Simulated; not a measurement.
# Se4Pb2, PBE: a self-consistent calculation at fixed positions

Program: an electronic-structure code (development build), plane waves with its own PAW datasets. The cell is a known structure type with other elements put in, at an estimated volume. It was generated, and needn't be a real material.

## Input

Lengths are in Å, energies in eV and positions fractional. Keys for the starting density, mixing and convergence are left out.

```yaml
crystal:
  lattice:
    - [4.120087, 0.0, 0.0]
    - [0.0, 4.120087, 0.0]
    - [0.0, 0.0, 8.418215]
  atoms:
    - { symbol: Se, position: [0.0, 0.0, 0.0] }
    - { symbol: Se, position: [0.5, 0.5, 0.0] }
    - { symbol: Se, position: [0.5, 0.0, 0.63] }
    - { symbol: Se, position: [0.0, 0.5, 0.37] }
    - { symbol: Pb, position: [0.5, 0.0, 0.27] }
    - { symbol: Pb, position: [0.0, 0.5, 0.73] }
kpoints:
  mp_grid: { grid: [5, 5, 2], shift: [0.0, 0.0, 0.5] }
magnetization:
  spin_polarized: false
scf:
  occupations: { method: fermi_dirac, width: 0.017 }
  lower_state_search: "off"
hamiltonian:
  pseudopotentials: { kind: paw }
  xc: pbe
basis:
  ecutwfc: 420
```

## Result

- Free energy: -45689.2904 eV per cell, -7614.8817 eV per atom (its zero depends on the PAW datasets)
- Energy extrapolated to zero smearing: -45689.2836 eV per cell
- Valence electrons: 92
- k-points at the start of the run: 6
- Spin: not polarised

Electrons near each atom are the smooth valence density's integral over a sphere (radii in Å: Se 1.40, Pb 1.40). The spheres may overlap, only waves up to 11 Å⁻¹ are summed, and the values aren't ionic charges.

| Atom | Electrons |
|---|---|
| Se 1 | 14.84 |
| Se 2 | 14.84 |
| Se 3 | 14.90 |
| Se 4 | 14.90 |
| Pb 5 | 11.94 |
| Pb 6 | 11.94 |

Long-wave Fourier components of the smooth valence density, as the integral over the cell of the density times exp(-iG·r), in electrons:

| h k l | d, Å | Re | Im |
|---|---|---|---|
| 0 0 1 | 8.418 | 6.26 | 0.00 |
| 0 0 2 | 4.209 | 5.09 | 0.00 |
| 0 1 1 | 3.701 | 0.00 | 0.12 |
| 0 1 -1 | 3.701 | 0.00 | -0.12 |
| 1 0 1 | 3.701 | 0.00 | -0.12 |
| 1 0 -1 | 3.701 | 0.00 | 0.12 |
| 0 1 2 | 2.944 | 0.00 | -17.8 |
| 0 1 -2 | 2.944 | 0.00 | 17.8 |
| 1 0 2 | 2.944 | 0.00 | 17.8 |
| 1 0 -2 | 2.944 | 0.00 | -17.8 |
| 1 1 0 | 2.913 | -14.4 | 0.00 |
| 1 -1 0 | 2.913 | -14.4 | 0.00 |
| 0 0 3 | 2.806 | 41.6 | 0.00 |
| 1 1 1 | 2.753 | 36.2 | 0.00 |

This state isn't known to be the ground state.
